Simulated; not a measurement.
# O8Co4Rb4, PBE +U: a self-consistent calculation at fixed positions

Program: an electronic-structure code (development build), plane waves with its own PAW datasets. The cell is a known structure type with other elements put in, at an estimated volume. It was generated, and needn't be a real material.

## Input

Lengths are in Å, energies in eV and positions fractional. Keys for the starting density, mixing and convergence are left out.

```yaml
crystal:
  lattice:
    - [3.93456005, 7.8691201, 3.93456005]
    - [3.93456005, 0.0, 3.93456005]
    - [-3.93456005, 0.0, 3.93456005]
  atoms:
    - { symbol: O, position: [0.125, 0.125, 0.0] }
    - { symbol: O, position: [0.625, 0.125, 0.5] }
    - { symbol: O, position: [0.375, 0.125, 0.25] }
    - { symbol: O, position: [0.875, 0.125, 0.75] }
    - { symbol: O, position: [0.375, 0.125, 0.75] }
    - { symbol: O, position: [0.875, 0.125, 0.25] }
    - { symbol: O, position: [0.125, 0.625, 0.0] }
    - { symbol: O, position: [0.625, 0.625, 0.5] }
    - { symbol: Co, position: [0.0, 0.0, 0.0], spin: 3.0 }
    - { symbol: Co, position: [0.5, 0.0, 0.5], spin: -3.0 }
    - { symbol: Co, position: [0.25, 0.25, 0.0], spin: 3.0 }
    - { symbol: Co, position: [0.75, 0.25, 0.5], spin: -3.0 }
    - { symbol: Rb, position: [0.0, 0.5, 0.5] }
    - { symbol: Rb, position: [0.5, 0.5, 0.0] }
    - { symbol: Rb, position: [0.25, 0.75, 0.5] }
    - { symbol: Rb, position: [0.75, 0.75, 0.0] }
kpoints:
  mp_grid: { grid: [3, 4, 3], shift: [0.5, 0.0, 0.5] }
magnetization:
  spin_polarized: true
scf:
  occupations: { method: gaussian, width: 0.0282 }
hamiltonian:
  pseudopotentials: { kind: paw }
  xc: pbe
  hubbard:
    projectors: all-electron-ortho-atomic
    sites: [{ species: Co, l: d, u_eff: 6.93 }]
basis:
  ecutwfc: 420
```

## Result

- Free energy: -38093.8510 eV per cell, -2380.8657 eV per atom (its zero depends on the PAW datasets)
- Energy extrapolated to zero smearing: -38093.8510 eV per cell
- Valence electrons: 152
- k-points at the start of the run: 19 (the crystal's symmetry wasn't imposed)
- Spin: collinear
- Total spin moment of the cell: about 0.0 μB

Electrons near each atom are the smooth valence density's integral over a sphere (radii in Å: O 0.95, Co 1.39, Rb 1.40). The spheres may overlap, only waves up to 11 Å⁻¹ are summed, and the values aren't ionic charges. The spin moments are the program's own, from other spheres that don't overlap.

| Atom | Electrons | Spin moment, μB |
|---|---|---|
| O 1 | 5.87 | 0.00 |
| O 2 | 5.87 | 0.00 |
| O 3 | 5.87 | 0.00 |
| O 4 | 5.87 | 0.00 |
| O 5 | 5.87 | 0.00 |
| O 6 | 5.87 | 0.00 |
| O 7 | 5.87 | 0.00 |
| O 8 | 5.87 | 0.00 |
| Co 9 | 19.07 | -2.55 |
| Co 10 | 19.07 | -2.55 |
| Co 11 | 19.07 | 2.55 |
| Co 12 | 19.07 | 2.55 |
| Rb 13 | 7.45 | -0.01 |
| Rb 14 | 7.45 | -0.01 |
| Rb 15 | 7.45 | 0.01 |
| Rb 16 | 7.45 | 0.01 |

Long-wave Fourier components of the smooth valence density, as its integral over the cell times exp(-iG·r), in electrons:

| h k l | d, Å | Re | Im |
|---|---|---|---|
| 0 1 0 | 4.543 | 32.1 | -32.1 |
| 1 0 1 | 4.543 | 32.1 | -32.1 |
| 1 0 -1 | 4.543 | 32.1 | -32.1 |
| 2 1 0 | 4.543 | 32.1 | 32.1 |
| 1 1 1 | 3.935 | -0.07 | 0.00 |
| 1 1 -1 | 3.935 | 0.07 | 0.00 |
| 0 0 2 | 2.782 | 62.4 | 0.00 |
| 1 -1 1 | 2.782 | 62.2 | 0.00 |
| 1 -1 -1 | 2.782 | 62.2 | 0.00 |
| 2 2 0 | 2.782 | 62.4 | 0.00 |
| 3 1 1 | 2.782 | 62.2 | 0.00 |
| 3 1 -1 | 2.782 | 62.2 | 0.00 |
| 0 1 2 | 2.373 | 5.18 | -5.36 |
| 0 1 -2 | 2.373 | 5.36 | -5.18 |

This state isn't known to be the ground state.
